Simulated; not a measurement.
# Hf2Sn4, r2SCAN: a self-consistent calculation at fixed positions

Program: an electronic-structure code (development build), plane waves with its own PAW datasets. The cell is a known structure type with other elements put in, at an estimated volume. It was generated, and needn't be a real material.

## Input

Lengths are in Å, energies in eV and positions fractional. Keys for the starting density, mixing and convergence are left out.

```yaml
crystal:
  lattice:
    - [4.183389, 0.0, 0.0]
    - [2.091695, -8.225556, 0.0]
    - [0.0, 0.0, -4.144356]
  atoms:
    - { symbol: Hf, position: [0.106, 0.788, 0.75] }
    - { symbol: Hf, position: [0.894, 0.212, 0.25] }
    - { symbol: Sn, position: [0.75, 0.5, 0.75] }
    - { symbol: Sn, position: [0.25, 0.5, 0.25] }
    - { symbol: Sn, position: [0.441, 0.118, 0.75] }
    - { symbol: Sn, position: [0.559, 0.882, 0.25] }
kpoints:
  mp_grid: { grid: [5, 3, 4], shift: [0.5, 0.5, 0.0] }
magnetization:
  spin_polarized: false
scf:
  occupations: { method: cold, width: 0.1193 }
  lower_state_search: "off"
hamiltonian:
  pseudopotentials: { kind: paw }
  xc: r2scan
basis:
  ecutwfc: 500
```

## Result

- Free energy: -55621.7504 eV per cell, -9270.2917 eV per atom (its zero depends on the PAW datasets)
- Energy extrapolated to zero smearing: -55621.7486 eV per cell
- Valence electrons: 108
- k-points at the start of the run: 24
- Spin: not polarised

Electrons near each atom are the smooth valence density's integral over a sphere (radii in Å: Hf 1.40, Sn 1.40). The spheres may overlap, only waves up to 11 Å⁻¹ are summed, and the values aren't ionic charges.

| Atom | Electrons |
|---|---|
| Hf 1 | 23.80 |
| Hf 2 | 23.80 |
| Sn 3 | 12.36 |
| Sn 4 | 12.36 |
| Sn 5 | 12.41 |
| Sn 6 | 12.41 |

Long-wave Fourier components of the smooth valence density, as the integral over the cell of the density times exp(-iG·r), in electrons:

| h k l | d, Å | Re | Im |
|---|---|---|---|
| 0 1 0 | 8.226 | 4.75 | 0.00 |
| 0 2 0 | 4.113 | -14.3 | 0.00 |
| 1 0 0 | 4.054 | 13.2 | 0.00 |
| 1 1 0 | 4.054 | 13.2 | 0.00 |
| 0 1 1 | 3.701 | -25.0 | 0.00 |
| 0 1 -1 | 3.701 | 25.0 | 0.00 |
| 1 2 0 | 3.326 | -23.2 | 0.00 |
| 1 -1 0 | 3.326 | -23.2 | 0.00 |
| 0 2 1 | 2.919 | 0.40 | 0.00 |
| 0 2 -1 | 2.919 | -0.40 | 0.00 |
| 1 0 1 | 2.898 | 10.8 | 0.00 |
| 1 0 -1 | 2.898 | -10.8 | 0.00 |
| 1 1 1 | 2.898 | -10.8 | 0.00 |
| 1 1 -1 | 2.898 | 10.8 | 0.00 |

This state isn't known to be the ground state.
